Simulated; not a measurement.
# Sn2Zr6, LDA with spin-orbit coupling: a self-consistent calculation at fixed positions

Program: an electronic-structure code (development build), plane waves with its own PAW datasets. The cell is a known structure type with other elements put in, at an estimated volume, with no exact symmetry. It was generated, and needn't be a real material.

## Input

Lengths are in Å, energies in eV and positions fractional. Keys for the starting density, mixing and convergence are left out.

```yaml
crystal:
  lattice:
    - [5.62446245, 0.00146971, 0.0027562]
    - [0.00146971, 5.62095537, -0.0006057]
    - [0.0027562, -0.0006057, 5.6269233]
  atoms:
    - { symbol: Sn, position: [0.976629, 0.963722, 0.026305] }
    - { symbol: Sn, position: [0.51043, 0.477342, 0.529286] }
    - { symbol: Zr, position: [0.269315, 0.022774, 0.503394] }
    - { symbol: Zr, position: [0.48801, 0.765273, 0.004613] }
    - { symbol: Zr, position: [0.74396, 0.02107, 0.433295] }
    - { symbol: Zr, position: [0.51211, 0.261801, 0.992744] }
    - { symbol: Zr, position: [0.008491, 0.487431, 0.739324] }
    - { symbol: Zr, position: [0.983326, 0.529375, 0.236925] }
kpoints:
  mp_grid: { grid: [3, 3, 3], shift: [0.5, 0.0, 0.5] }
magnetization:
  noncollinear: true
  spin_orbit: true
scf:
  occupations: { method: fermi_dirac }
hamiltonian:
  pseudopotentials: { kind: paw_fr }
  xc: lda
basis:
  ecutwfc: 420
```

## Result

- Free energy: -36234.8421 eV per cell, -4529.3553 eV per atom (its zero depends on the PAW datasets)
- Energy extrapolated to zero smearing: -36234.6628 eV per cell
- Valence electrons: 100
- k-points at the start of the run: 14
- Spin: spinor wavefunctions, with every site's spin moment under 0.01 μB

Electrons near each atom are the smooth valence density's integral over a sphere (radii in Å: Sn 1.40, Zr 1.40). The spheres may overlap, only waves up to 11 Å⁻¹ are summed, and the values aren't ionic charges.

| Atom | Electrons |
|---|---|
| Sn 1 | 12.58 |
| Sn 2 | 12.52 |
| Zr 3 | 10.14 |
| Zr 4 | 10.16 |
| Zr 5 | 10.27 |
| Zr 6 | 10.18 |
| Zr 7 | 10.12 |
| Zr 8 | 10.20 |

Long-wave Fourier components of the smooth valence density, as its integral over the cell times exp(-iG·r), in electrons:

| h k l | d, Å | Re | Im |
|---|---|---|---|
| 0 0 1 | 5.627 | 1.02 | -3.37 |
| 1 0 0 | 5.625 | -1.65 | 3.10 |
| 0 1 0 | 5.621 | 0.05 | -0.67 |
| 1 0 1 | 3.980 | 10.1 | -1.97 |
| 0 1 -1 | 3.977 | 1.75 | 12.5 |
| 1 1 0 | 3.977 | 3.42 | 5.11 |
| 0 1 1 | 3.976 | 7.54 | -0.74 |
| 1 0 -1 | 3.976 | 0.67 | 5.03 |
| 1 -1 0 | 3.975 | 2.06 | -4.35 |
| 1 1 1 | 3.248 | 4.71 | 2.86 |
| 1 -1 1 | 3.248 | 0.58 | 1.84 |
| 1 1 -1 | 3.247 | -2.05 | 2.84 |
| 1 -1 -1 | 3.245 | -0.92 | 0.98 |
| 0 0 2 | 2.813 | 23.9 | -2.84 |

This state isn't known to be the ground state.
